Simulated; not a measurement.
# Ag2As4Ce2, LDA +U: a self-consistent calculation at fixed positions

Program: an electronic-structure code (development build), plane waves with its own PAW datasets. The cell is strained, with displaced atoms. It was generated, and needn't be a real material.

## Input

Lengths are in Å, energies in eV and positions fractional. Keys for the starting density, mixing and convergence are left out.

```yaml
crystal:
  lattice:
    - [4.036903, 0.012823, -0.049605]
    - [0.012823, 3.965796, 0.013153]
    - [-0.128051, 0.033954, 10.566326]
  atoms:
    - { symbol: Ag, position: [0.752718, 0.321548, 0.002749] }
    - { symbol: Ag, position: [0.292849, 0.746216, 0.988667] }
    - { symbol: As, position: [0.168124, 0.200053, 0.183785] }
    - { symbol: As, position: [0.695289, 0.791005, 0.82307] }
    - { symbol: Ce, position: [0.240593, 0.280327, 0.739066] }
    - { symbol: Ce, position: [0.759533, 0.745416, 0.284087] }
    - { symbol: As, position: [0.803713, 0.260026, 0.514567] }
    - { symbol: As, position: [0.237224, 0.734383, 0.528375] }
kpoints:
  mp_grid: { grid: [5, 5, 2], shift: [0.0, 0.0, 0.5] }
magnetization:
  spin_polarized: false
scf:
  occupations: { method: fermi_dirac, width: 0.0334 }
hamiltonian:
  pseudopotentials: { kind: paw }
  xc: lda
  hubbard:
    projectors: all-electron-ortho-atomic
    sites: [{ species: Ce, l: f, u_eff: 5.34 }]
basis:
  ecutwfc: 420
```

## Result

- Free energy: -46806.5734 eV per cell, -5850.8217 eV per atom (its zero depends on the PAW datasets)
- Energy extrapolated to zero smearing: -46806.5486 eV per cell
- Valence electrons: 122
- k-points at the start of the run: 25
- Spin: not polarised

Electrons near each atom are the smooth valence density's integral over a sphere (radii in Å: Ag 1.40, As 1.40, Ce 1.40). The spheres may overlap, only waves up to 11 Å⁻¹ are summed, and the values aren't ionic charges.

| Atom | Electrons |
|---|---|
| Ag 1 | 18.25 |
| Ag 2 | 18.27 |
| As 3 | 14.22 |
| As 4 | 14.33 |
| Ce 5 | 9.38 |
| Ce 6 | 9.31 |
| As 7 | 14.05 |
| As 8 | 14.06 |

Eigenvalues of the Hubbard occupation matrices (for one spin):

- Ce 5 4f: 0.01 0.01 0.01 0.02 0.02 0.03 0.34
- Ce 6 4f: 0.01 0.01 0.01 0.01 0.02 0.02 0.40

Long-wave Fourier components of the smooth valence density, as its integral over the cell times exp(-iG·r), in electrons:

| h k l | d, Å | Re | Im |
|---|---|---|---|
| 0 0 1 | 10.564 | 17.1 | 4.83 |
| 0 0 2 | 5.282 | 24.8 | -2.07 |
| 1 0 0 | 4.036 | 3.78 | 0.72 |
| 0 1 0 | 3.966 | -3.52 | 1.71 |
| 1 0 -1 | 3.801 | -3.66 | 9.40 |
| 1 0 1 | 3.740 | -12.1 | -7.54 |
| 0 1 1 | 3.721 | -12.0 | -0.63 |
| 0 1 -1 | 3.705 | 8.10 | 2.98 |
| 0 0 3 | 3.521 | -9.28 | 11.2 |
| 1 0 -2 | 3.245 | 16.1 | 9.19 |
| 0 1 2 | 3.182 | -29.1 | 1.98 |
| 1 0 2 | 3.170 | -17.8 | -6.89 |
| 0 1 -2 | 3.161 | 8.24 | 1.09 |
| 1 1 0 | 2.838 | 16.8 | -17.8 |

This state isn't known to be the ground state.
